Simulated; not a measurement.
# Au4Si4Nd2YbCoGa5, PBE: a self-consistent calculation at fixed positions

Program: an electronic-structure code (development build), plane waves with its own PAW datasets. The cell is a stack of two films. It was generated, and needn't be a real material.

## Input

Lengths are in Å, energies in eV and positions fractional. Keys for the starting density, mixing and convergence are left out.

```yaml
crystal:
  lattice:
    - [7.746312, -0.070478, 0.140339]
    - [0.513079, 4.260545, -0.023024]
    - [0.191071, -0.08198, 10.330487]
  atoms:
    - { symbol: Au, position: [0.280577, 0.40565, 0.071317] }
    - { symbol: Au, position: [0.685979, 0.219782, 0.364638] }
    - { symbol: Au, position: [0.521453, 0.806245, 0.196554] }
    - { symbol: Au, position: [0.912376, 0.669327, 0.477935] }
    - { symbol: Si, position: [0.186292, 0.012103, 0.176787] }
    - { symbol: Si, position: [0.609958, 0.804911, 0.47538] }
    - { symbol: Si, position: [0.633716, 0.282052, 0.073329] }
    - { symbol: Si, position: [0.995408, 0.148532, 0.38888] }
    - { symbol: Nd, position: [0.912714, 0.668618, 0.150816] }
    - { symbol: Nd, position: [0.278994, 0.399819, 0.418329] }
    - { symbol: Yb, position: [0.502116, 0.305972, 0.687381] }
    - { symbol: Co, position: [0.981159, 0.31493, 0.691196] }
    - { symbol: Ga, position: [0.462047, 0.817996, 0.870769] }
    - { symbol: Ga, position: [0.80276, 0.792993, 0.674839] }
    - { symbol: Ga, position: [0.781878, 0.301541, 0.867899] }
    - { symbol: Ga, position: [0.149234, 0.780763, 0.683383] }
    - { symbol: Ga, position: [0.146494, 0.317511, 0.860952] }
kpoints:
  mp_grid: { grid: [3, 4, 2], shift: [0.5, 0.0, 0.5] }
magnetization:
  spin_polarized: false
scf:
  occupations: { method: fermi_dirac }
  lower_state_search: "off"
hamiltonian:
  pseudopotentials: { kind: paw }
  xc: pbe
basis:
  ecutwfc: 420
```

## Result

- Free energy: -107636.9580 eV per cell, -6331.5858 eV per atom (its zero depends on the PAW datasets)
- Energy extrapolated to zero smearing: -107636.2588 eV per cell
- Valence electrons: 226
- k-points at the start of the run: 12
- Spin: not polarised

Electrons near each atom are the smooth valence density's integral over a sphere (radii in Å: Au 1.40, Si 1.40, Nd 1.40, Yb 1.40, Co 1.39, Ga 1.40). The spheres may overlap, only waves up to 11 Å⁻¹ are summed, and the values aren't ionic charges.

| Atom | Electrons |
|---|---|
| Au 1 | 18.08 |
| Au 2 | 18.11 |
| Au 3 | 17.89 |
| Au 4 | 18.38 |
| Si 5 | 3.67 |
| Si 6 | 3.70 |
| Si 7 | 3.25 |
| Si 8 | 3.78 |
| Nd 9 | 11.58 |
| Nd 10 | 11.62 |
| Yb 11 | 22.10 |
| Co 12 | 16.92 |
| Ga 13 | 11.79 |
| Ga 14 | 12.50 |
| Ga 15 | 12.09 |
| Ga 16 | 12.04 |
| Ga 17 | 12.15 |

Long-wave Fourier components of the smooth valence density, as its integral over the cell times exp(-iG·r), in electrons:

| h k l | d, Å | Re | Im |
|---|---|---|---|
| 0 0 1 | 10.324 | -13.3 | 21.4 |
| 1 0 0 | 7.695 | -1.73 | 9.67 |
| 1 0 1 | 6.286 | -12.3 | -8.32 |
| 1 0 -1 | 6.060 | -19.0 | -37.8 |
| 0 0 2 | 5.162 | -28.0 | -12.8 |
| 1 0 2 | 4.365 | 2.03 | -11.9 |
| 0 1 0 | 4.265 | -30.7 | -16.4 |
| 1 0 -2 | 4.213 | 22.9 | -5.50 |
| 0 1 -1 | 3.963 | -21.2 | 2.99 |
| 0 1 1 | 3.921 | 19.4 | -8.40 |
| 1 1 0 | 3.919 | -21.8 | 20.5 |
| 2 0 0 | 3.848 | 11.9 | 7.48 |
| 1 1 1 | 3.671 | 1.54 | -15.8 |
| 1 1 -1 | 3.657 | -9.84 | -32.2 |

This state isn't known to be the ground state.
